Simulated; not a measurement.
# Ag2S5Ta2Hg, PBE: a self-consistent calculation at fixed positions

Program: an electronic-structure code (development build), plane waves with its own PAW datasets. The cell is a crystal's, with a point defect. It was generated, and needn't be a real material.

## Input

Lengths are in Å, energies in eV and positions fractional. Keys for the starting density, mixing and convergence are left out.

```yaml
crystal:
  lattice:
    - [3.390141, 0.021298, -0.014524]
    - [1.650711, -7.451077, 0.072859]
    - [0.033341, 0.088306, -8.157131]
  atoms:
    - { symbol: Ag, position: [0.001659, 0.002504, 0.74875] }
    - { symbol: Ag, position: [0.004681, 0.997075, 0.250349] }
    - { symbol: S, position: [0.882591, 0.211473, 0.01502] }
    - { symbol: S, position: [0.113767, 0.788465, 0.508818] }
    - { symbol: S, position: [0.687638, 0.652087, 0.836888] }
    - { symbol: S, position: [0.349748, 0.344004, 0.343813] }
    - { symbol: Ta, position: [0.262627, 0.468699, 0.015133] }
    - { symbol: Ta, position: [0.73313, 0.519179, 0.510335] }
    - { symbol: S, position: [0.663842, 0.666908, 0.189649] }
    - { symbol: Hg, position: [0.317984, 0.334959, 0.692809] }
kpoints:
  mp_grid: { grid: [5, 3, 3], shift: [0.5, 0.5, 0.5] }
magnetization:
  spin_polarized: false
scf:
  occupations: { method: fermi_dirac }
  lower_state_search: "off"
hamiltonian:
  pseudopotentials: { kind: paw }
  xc: pbe
basis:
  ecutwfc: 420
```

## Result

- Free energy: -53372.6246 eV per cell, -5337.2625 eV per atom (its zero depends on the PAW datasets)
- Energy extrapolated to zero smearing: -53372.5524 eV per cell
- Valence electrons: 114
- k-points at the start of the run: 23
- Spin: not polarised

Electrons near each atom are the smooth valence density's integral over a sphere (radii in Å: Ag 1.40, S 1.32, Ta 1.40, Hg 1.40). The spheres may overlap, only waves up to 11 Å⁻¹ are summed, and the values aren't ionic charges.

| Atom | Electrons |
|---|---|
| Ag 1 | 17.93 |
| Ag 2 | 17.88 |
| S 3 | 5.37 |
| S 4 | 5.32 |
| S 5 | 5.27 |
| S 6 | 5.36 |
| Ta 7 | 11.00 |
| Ta 8 | 11.13 |
| S 9 | 5.25 |
| Hg 10 | 18.79 |

Long-wave Fourier components of the smooth valence density, as its integral over the cell times exp(-iG·r), in electrons:

| h k l | d, Å | Re | Im |
|---|---|---|---|
| 0 0 1 | 8.155 | -5.01 | 12.0 |
| 0 1 0 | 7.460 | -2.61 | -12.1 |
| 0 1 -1 | 5.564 | -8.45 | 4.41 |
| 0 1 1 | 5.447 | 12.9 | -7.30 |
| 0 0 2 | 4.078 | -22.9 | -9.79 |
| 0 2 0 | 3.730 | 26.5 | 10.8 |
| 0 1 -2 | 3.611 | -27.3 | 1.86 |
| 0 1 2 | 3.546 | -39.5 | 10.7 |
| 0 2 -1 | 3.420 | 9.08 | -2.09 |
| 0 2 1 | 3.365 | -6.36 | -11.3 |
| 1 0 0 | 3.314 | 20.1 | -9.72 |
| 1 1 0 | 3.297 | 19.2 | 8.07 |
| 1 0 1 | 3.084 | 9.67 | -5.38 |
| 1 1 1 | 3.060 | -5.79 | -3.05 |

This state isn't known to be the ground state.
